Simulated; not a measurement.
# Os2Si2Sm, r2SCAN: a self-consistent calculation at fixed positions

Program: an electronic-structure code (development build), plane waves with its own PAW datasets. The cell matches entry 1538223 of the Crystallography Open Database, at 1.010 times its volume per atom.

## Input

Lengths are in Å, energies in eV and positions fractional. Keys for the starting density, mixing and convergence are left out.

```yaml
crystal:
  lattice:
    - [-2.08121919, 2.08121919, 4.92199059]
    - [2.08121919, -2.08121919, 4.92199059]
    - [2.08121919, 2.08121919, -4.92199059]
  atoms:
    - { symbol: Os, position: [0.75, 0.25, 0.5] }
    - { symbol: Os, position: [0.25, 0.75, 0.5] }
    - { symbol: Si, position: [0.375, 0.375, 0.0] }
    - { symbol: Si, position: [0.625, 0.625, 0.0] }
    - { symbol: Sm, position: [0.0, 0.0, 0.0] }
kpoints:
  mp_grid: { grid: [5, 5, 6], shift: [0.0, 0.0, 0.5] }
magnetization:
  spin_polarized: false
scf:
  occupations: { method: fermi_dirac }
  lower_state_search: standard
hamiltonian:
  pseudopotentials: { kind: paw }
  xc: r2scan
basis:
  ecutwfc: 500
```

## Result

- Free energy: -32330.2593 eV per cell, -6466.0519 eV per atom (its zero depends on the PAW datasets)
- Energy extrapolated to zero smearing: -32330.1618 eV per cell
- Valence electrons: 56
- k-points at the start of the run: 75 (the crystal's symmetry wasn't imposed)
- Spin: not polarised

Electrons near each atom are the smooth valence density's integral over a sphere (radii in Å: Os 1.40, Si 1.40, Sm 1.40). The spheres may overlap, only waves up to 11 Å⁻¹ are summed, and the values aren't ionic charges.

| Atom | Electrons |
|---|---|
| Os 1 | 15.11 |
| Os 2 | 15.11 |
| Si 3 | 4.04 |
| Si 4 | 4.04 |
| Sm 5 | 13.70 |

Long-wave Fourier components of the smooth valence density, as its integral over the cell times exp(-iG·r), in electrons:

| h k l | d, Å | Re | Im |
|---|---|---|---|
| 1 1 -1 | 4.922 | -13.5 | 0.00 |
| 0 1 0 | 3.834 | 8.01 | 0.00 |
| 0 1 -1 | 3.834 | 8.00 | 0.00 |
| 1 0 0 | 3.834 | 8.00 | 0.00 |
| 1 0 -1 | 3.834 | 8.01 | 0.00 |
| 0 0 1 | 2.943 | -7.36 | 0.00 |
| 1 -1 0 | 2.943 | -7.37 | 0.00 |
| 1 2 -2 | 2.577 | 8.24 | 0.00 |
| 1 2 -1 | 2.577 | 8.23 | 0.00 |
| 2 1 -2 | 2.577 | 8.23 | 0.00 |
| 2 1 -1 | 2.577 | 8.24 | 0.00 |
| 0 2 -1 | 2.526 | 21.9 | 0.00 |
| 1 1 0 | 2.526 | 21.9 | 0.00 |
| 1 1 -2 | 2.526 | 21.9 | 0.00 |

This state isn't known to be the ground state.
